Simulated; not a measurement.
# Ca4Cd2As4, a composed functional: a self-consistent calculation at fixed positions

Program: an electronic-structure code (development build), plane waves with its own PAW datasets. The cell is a known structure type with other elements put in, at an estimated volume. It was generated, and needn't be a real material.

## Input

Lengths are in Å, energies in eV and positions fractional. Keys for the starting density, mixing and convergence are left out.

```yaml
crystal:
  lattice:
    - [4.274209, 0.0, 0.0]
    - [2.137105, -8.189542, 0.0]
    - [0.0, 0.0, -7.177433]
  atoms:
    - { symbol: Ca, position: [0.2991, 0.4018, 0.42792] }
    - { symbol: Ca, position: [0.7009, 0.5982, 0.92792] }
    - { symbol: Ca, position: [0.46511, 0.06978, 0.76894] }
    - { symbol: Ca, position: [0.53489, 0.93022, 0.26894] }
    - { symbol: Cd, position: [0.09901, 0.80198, 0.60833] }
    - { symbol: Cd, position: [0.90099, 0.19802, 0.10833] }
    - { symbol: As, position: [0.06242, 0.87516, 0.97878] }
    - { symbol: As, position: [0.93758, 0.12484, 0.47878] }
    - { symbol: As, position: [0.32034, 0.35932, 0.0047] }
    - { symbol: As, position: [0.67966, 0.64068, 0.5047] }
kpoints:
  mp_grid: { grid: [4, 3, 3], shift: [0.0, 0.0, 0.0] }
magnetization:
  spin_polarized: false
scf:
  occupations: { method: gaussian, width: 0.1089 }
  lower_state_search: "off"
hamiltonian:
  pseudopotentials: { kind: paw }
  xc: { exchange: { rpbe: 0.68, slater: 0.32 }, correlation: pbe }
basis:
  ecutwfc: 420
```

## Result

- Free energy: -42889.9860 eV per cell, -4288.9986 eV per atom (its zero depends on the PAW datasets)
- Energy extrapolated to zero smearing: -42889.9860 eV per cell
- Valence electrons: 140
- k-points at the start of the run: 14
- Spin: not polarised

Electrons near each atom are the smooth valence density's integral over a sphere (radii in Å: Ca 1.40, Cd 1.40, As 1.40). The spheres may overlap, only waves up to 11 Å⁻¹ are summed, and the values aren't ionic charges.

| Atom | Electrons |
|---|---|
| Ca 1 | 8.40 |
| Ca 2 | 8.40 |
| Ca 3 | 8.47 |
| Ca 4 | 8.47 |
| Cd 5 | 18.86 |
| Cd 6 | 18.86 |
| As 7 | 14.12 |
| As 8 | 14.12 |
| As 9 | 14.17 |
| As 10 | 14.17 |

Long-wave Fourier components of the smooth valence density, as the integral over the cell of the density times exp(-iG·r), in electrons:

| h k l | d, Å | Re | Im |
|---|---|---|---|
| 0 1 0 | 8.190 | 15.8 | 0.00 |
| 0 1 1 | 5.398 | -21.1 | -20.1 |
| 0 1 -1 | 5.398 | 21.1 | -20.1 |
| 1 1 0 | 4.136 | 19.9 | 0.00 |
| 1 0 0 | 4.136 | 19.9 | 0.00 |
| 0 2 0 | 4.095 | -16.4 | 0.00 |
| 0 0 2 | 3.589 | 45.9 | -11.5 |
| 1 1 1 | 3.583 | -8.86 | 4.84 |
| 1 1 -1 | 3.583 | 8.86 | 4.84 |
| 1 0 1 | 3.583 | 8.86 | -4.84 |
| 1 0 -1 | 3.583 | -8.86 | -4.84 |
| 0 2 1 | 3.557 | 1.27 | 18.3 |
| 0 2 -1 | 3.557 | -1.27 | 18.3 |
| 1 2 0 | 3.365 | 21.0 | 0.00 |

This state isn't known to be the ground state.
